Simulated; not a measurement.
# Ni2C2O6, r2SCAN +U: a self-consistent calculation at fixed positions

Program: an electronic-structure code (development build), plane waves with its own PAW datasets. The cell matches entry 9007712 of the Crystallography Open Database, at 0.961 times its volume per atom.

## Input

Lengths are in Å, energies in eV and positions fractional. Keys for the starting density, mixing and convergence are left out.

```yaml
crystal:
  lattice:
    - [2.27542201, 1.31371243, 4.84685561]
    - [-2.27542201, 1.31371243, 4.84685561]
    - [0.0, -2.62743473, 4.84685561]
  atoms:
    - { symbol: Ni, position: [0.0, 0.0, 0.0] }
    - { symbol: Ni, position: [0.5, 0.5, 0.5] }
    - { symbol: C, position: [0.25, 0.25, 0.25] }
    - { symbol: C, position: [0.75, 0.75, 0.75] }
    - { symbol: O, position: [0.9701, 0.25, 0.5299] }
    - { symbol: O, position: [0.5299, 0.9701, 0.25] }
    - { symbol: O, position: [0.25, 0.5299, 0.9701] }
    - { symbol: O, position: [0.0299, 0.75, 0.4701] }
    - { symbol: O, position: [0.4701, 0.0299, 0.75] }
    - { symbol: O, position: [0.75, 0.4701, 0.0299] }
kpoints:
  mp_grid: { grid: [5, 5, 5], shift: [0.0, 0.0, 0.0] }
magnetization:
  spin_polarized: true
scf:
  occupations: { method: tetrahedron }
hamiltonian:
  pseudopotentials: { kind: paw }
  xc: r2scan
  hubbard: { projectors: atomic, sites: [{ species: Ni, l: d, u_eff: 1.07 }] }
total_charge: 1
basis:
  ecutwfc: 500
```

## Result

- Free energy: -15611.6742 eV per cell, -1561.1674 eV per atom (its zero depends on the PAW datasets)
- Valence electrons: 79
- k-points at the start of the run: 19
- Spin: collinear
- Total spin moment of the cell: about 3.0 μB

Electrons near each atom are the smooth valence density's integral over a sphere (radii in Å: Ni 1.38, C 1.06, O 0.95). The spheres may overlap, only waves up to 11 Å⁻¹ are summed, and the values aren't ionic charges. The spin moments are the program's own, from other spheres that don't overlap.

| Atom | Electrons | Spin moment, μB |
|---|---|---|
| Ni 1 | 17.43 | 1.53 |
| Ni 2 | 17.43 | 1.53 |
| C 3 | 6.04 | 0.01 |
| C 4 | 6.04 | 0.01 |
| O 5 | 5.98 | -0.01 |
| O 6 | 5.98 | -0.01 |
| O 7 | 5.98 | -0.01 |
| O 8 | 5.98 | -0.01 |
| O 9 | 5.98 | -0.01 |
| O 10 | 5.98 | -0.01 |

Long-wave Fourier components of the smooth valence density, as its integral over the cell times exp(-iG·r), in electrons:

| h k l | d, Å | Re | Im |
|---|---|---|---|
| 0 1 1 | 3.465 | 17.8 | 0.00 |
| 1 1 0 | 3.465 | 17.8 | 0.00 |
| 1 0 1 | 3.465 | 17.8 | 0.00 |
| 1 1 2 | 2.672 | 33.8 | 0.00 |
| 1 2 1 | 2.672 | 33.8 | 0.00 |
| 2 1 1 | 2.672 | 33.8 | 0.00 |
| 2 2 2 | 2.423 | -1.68 | 0.00 |
| 0 1 -1 | 2.275 | 16.4 | 0.00 |
| 1 0 -1 | 2.275 | 16.4 | 0.00 |
| 1 -1 0 | 2.275 | 16.4 | 0.00 |
| 0 1 2 | 2.060 | -14.7 | 0.00 |
| 0 2 1 | 2.060 | 14.7 | 0.00 |
| 1 0 2 | 2.060 | 14.7 | 0.00 |
| 1 2 0 | 2.060 | -14.7 | 0.00 |

This state isn't known to be the ground state.
